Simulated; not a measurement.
# TiFeO2, PBE0: a self-consistent calculation at fixed positions

Program: an electronic-structure code (development build), plane waves with its own PAW datasets. The cell is a known structure type with other elements put in, at an estimated volume. It was generated, and needn't be a real material.

## Input

Lengths are in Å, energies in eV and positions fractional. Keys for the starting density, mixing and convergence are left out.

```yaml
crystal:
  lattice:
    - [0.0, 2.92021434, 0.0]
    - [2.79972014, -1.46010768, 0.0]
    - [1.50537898, 0.0, -5.77921978]
  atoms:
    - { symbol: Ti, position: [0.5, 0.0, 0.5], spin: 1.0 }
    - { symbol: Fe, position: [0.0, 0.0, 0.0], spin: 4.0 }
    - { symbol: O, position: [0.416, 0.832, 0.857] }
    - { symbol: O, position: [0.584, 0.168, 0.143] }
kpoints:
  mp_grid: { grid: [7, 7, 3], shift: [0, 0, 0] }
magnetization:
  spin_polarized: true
scf:
  occupations: { method: fermi_dirac }
hamiltonian:
  pseudopotentials: { kind: paw }
  xc: pbe0
basis:
  ecutwfc: 420
```

## Result

- Free energy: -8112.7757 eV per cell, -2028.1939 eV per atom (its zero depends on the PAW datasets)
- Energy extrapolated to zero smearing: -8112.7741 eV per cell
- Valence electrons: 40
- k-points at the start of the run: 44
- Spin: collinear
- Total spin moment of the cell: about 2.0 μB

Electrons near each atom are the smooth valence density's integral over a sphere (radii in Å: Ti 1.40, Fe 1.40, O 0.95). The spheres may overlap, only waves up to 11 Å⁻¹ are summed, and the values aren't ionic charges. The spin moments are the program's own, from other spheres that don't overlap.

| Atom | Electrons | Spin moment, μB |
|---|---|---|
| Ti 1 | 10.83 | -0.43 |
| Fe 2 | 17.07 | 2.33 |
| O 3 | 5.86 | 0.06 |
| O 4 | 5.86 | 0.06 |

Long-wave Fourier components of the smooth valence density, as its integral over the cell times exp(-iG·r), in electrons:

| h k l | d, Å | Re | Im |
|---|---|---|---|
| 0 0 1 | 5.779 | 11.0 | 0.00 |
| 0 0 2 | 2.890 | 16.2 | 0.00 |
| 0 1 1 | 2.732 | 0.88 | 0.00 |
| 0 1 0 | 2.709 | 21.3 | 0.00 |
| 1 0 0 | 2.571 | -2.89 | 0.00 |
| 1 -1 0 | 2.571 | -2.89 | 0.00 |
| 1 0 1 | 2.461 | 14.8 | 0.00 |
| 1 -1 -1 | 2.461 | 14.8 | 0.00 |
| 0 1 2 | 2.285 | 8.03 | 0.00 |
| 1 0 -1 | 2.251 | 8.23 | 0.00 |
| 1 -1 1 | 2.251 | 8.23 | 0.00 |
| 0 1 -1 | 2.245 | 10.8 | 0.00 |
| 1 0 2 | 2.046 | 7.99 | 0.00 |
| 1 -1 -2 | 2.046 | 7.99 | 0.00 |

This state isn't known to be the ground state. A hybrid can settle in a wrong state on a partly filled d or f shell, so these values are doubtful.
